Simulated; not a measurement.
# NiSe2, PBE: a self-consistent calculation at fixed positions

Program: an electronic-structure code (development build), plane waves with its own PAW datasets. The cell is disordered. It was generated, and needn't be a real material.

## Input

Lengths are in Å, energies in eV and positions fractional. Keys for the starting density, mixing and convergence are left out.

```yaml
crystal:
  lattice:
    - [3.36209, -0.106222, -0.480146]
    - [0.46856, 4.614337, 0.037531]
    - [-0.400265, 0.822447, 3.912732]
  atoms:
    - { symbol: Ni, position: [0.504081, 0.635928, 0.978249] }
    - { symbol: Se, position: [0.93231, 0.077701, 0.999095] }
    - { symbol: Se, position: [0.243206, 0.335299, 0.497471] }
kpoints:
  mp_grid: { grid: [6, 4, 5], shift: [0.0, 0.0, 0.5] }
magnetization:
  spin_polarized: false
scf:
  occupations: { method: fermi_dirac }
  lower_state_search: "off"
hamiltonian:
  pseudopotentials: { kind: paw }
  xc: pbe
basis:
  ecutwfc: 420
```

## Result

- Free energy: -16776.5496 eV per cell, -5592.1832 eV per atom (its zero depends on the PAW datasets)
- Energy extrapolated to zero smearing: -16776.5101 eV per cell
- Valence electrons: 50
- k-points at the start of the run: 62
- Spin: not polarised

Electrons near each atom are the smooth valence density's integral over a sphere (radii in Å: Ni 1.38, Se 1.40). The spheres may overlap, only waves up to 11 Å⁻¹ are summed, and the values aren't ionic charges.

| Atom | Electrons |
|---|---|
| Ni 1 | 17.21 |
| Se 2 | 14.91 |
| Se 3 | 14.93 |

Long-wave Fourier components of the smooth valence density, as its integral over the cell times exp(-iG·r), in electrons:

| h k l | d, Å | Re | Im |
|---|---|---|---|
| 0 1 0 | 4.509 | -5.42 | -5.65 |
| 0 0 1 | 3.798 | 14.8 | 1.88 |
| 0 1 1 | 3.293 | 5.16 | 13.9 |
| 1 0 0 | 3.272 | -3.27 | -6.31 |
| 1 0 -1 | 2.880 | -3.83 | 16.9 |
| 1 1 0 | 2.817 | 9.58 | -5.86 |
| 0 1 -1 | 2.628 | 6.89 | 14.3 |
| 1 -1 0 | 2.506 | 22.1 | 21.8 |
| 1 -1 -1 | 2.499 | 7.30 | 10.3 |
| 1 1 -1 | 2.361 | 23.2 | -15.1 |
| 0 2 0 | 2.254 | -0.86 | -11.0 |
| 1 0 1 | 2.209 | -3.99 | 10.9 |
| 1 1 1 | 2.176 | 24.2 | -12.0 |
| 0 2 1 | 2.164 | 8.84 | -25.3 |

This state isn't known to be the ground state.
